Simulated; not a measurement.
# I4Te4Al4, r2SCAN: a self-consistent calculation at fixed positions

Program: an electronic-structure code (development build), plane waves with its own PAW datasets. The cell is a known structure type with other elements put in, then strained and with its atoms displaced. It was generated, and needn't be a real material.

## Input

Lengths are in Å, energies in eV and positions fractional. Keys for the starting density, mixing and convergence are left out.

```yaml
crystal:
  lattice:
    - [7.660899, -0.028054, 0.08588]
    - [-0.026855, 7.429147, 0.062853]
    - [-3.544608, 0.074155, 7.283977]
  atoms:
    - { symbol: I, position: [0.327802, 0.364395, 0.586679] }
    - { symbol: I, position: [0.691625, 0.901271, 0.887879] }
    - { symbol: I, position: [0.664649, 0.592447, 0.387757] }
    - { symbol: I, position: [0.311633, 0.112313, 0.101754] }
    - { symbol: Te, position: [0.831388, 0.341142, 0.079136] }
    - { symbol: Te, position: [0.20429, 0.829737, 0.429541] }
    - { symbol: Te, position: [0.174612, 0.63834, 0.912935] }
    - { symbol: Te, position: [0.817737, 0.156867, 0.544583] }
    - { symbol: Al, position: [0.02396, 0.256106, 0.385628] }
    - { symbol: Al, position: [0.961648, 0.677511, 0.112169] }
    - { symbol: Al, position: [0.011884, 0.825255, 0.642009] }
    - { symbol: Al, position: [0.034009, 0.32652, 0.921645] }
kpoints:
  mp_grid: { grid: [3, 3, 3], shift: [0.0, 0.5, 0.5] }
magnetization:
  spin_polarized: false
scf:
  occupations: { method: fermi_dirac }
  lower_state_search: "off"
hamiltonian:
  pseudopotentials: { kind: paw }
  xc: r2scan
basis:
  ecutwfc: 500
```

## Result

- Free energy: -60257.7747 eV per cell, -5021.4812 eV per atom (its zero depends on the PAW datasets)
- Energy extrapolated to zero smearing: -60257.7746 eV per cell
- Valence electrons: 144
- k-points at the start of the run: 14
- Spin: not polarised

Electrons near each atom are the smooth valence density's integral over a sphere (radii in Å: I 1.40, Te 1.40, Al 1.40). The spheres may overlap, only waves up to 11 Å⁻¹ are summed, and the values aren't ionic charges.

| Atom | Electrons |
|---|---|
| I 1 | 15.21 |
| I 2 | 15.11 |
| I 3 | 15.07 |
| I 4 | 15.13 |
| Te 5 | 14.40 |
| Te 6 | 14.11 |
| Te 7 | 14.29 |
| Te 8 | 14.13 |
| Al 9 | 2.36 |
| Al 10 | 1.90 |
| Al 11 | 1.92 |
| Al 12 | 2.15 |

Long-wave Fourier components of the smooth valence density, as its integral over the cell times exp(-iG·r), in electrons:

| h k l | d, Å | Re | Im |
|---|---|---|---|
| 0 1 0 | 7.428 | -2.00 | -4.77 |
| 0 0 1 | 7.322 | -2.29 | -2.99 |
| 1 0 0 | 6.926 | 5.38 | -1.61 |
| 1 0 -1 | 6.646 | 4.69 | 0.16 |
| 0 1 1 | 5.259 | 3.20 | 4.03 |
| 0 1 -1 | 5.171 | 9.72 | -1.65 |
| 1 1 0 | 5.068 | 5.45 | -0.09 |
| 1 -1 0 | 5.064 | -7.44 | 1.38 |
| 1 -1 -1 | 4.989 | 7.37 | 0.57 |
| 1 1 -1 | 4.917 | 8.38 | 4.60 |
| 1 0 1 | 4.213 | 5.97 | 2.02 |
| 1 0 -2 | 4.025 | 16.9 | -1.07 |
| 2 0 -1 | 3.826 | -1.41 | -2.45 |
| 0 2 0 | 3.714 | -10.3 | -0.60 |

This state isn't known to be the ground state.
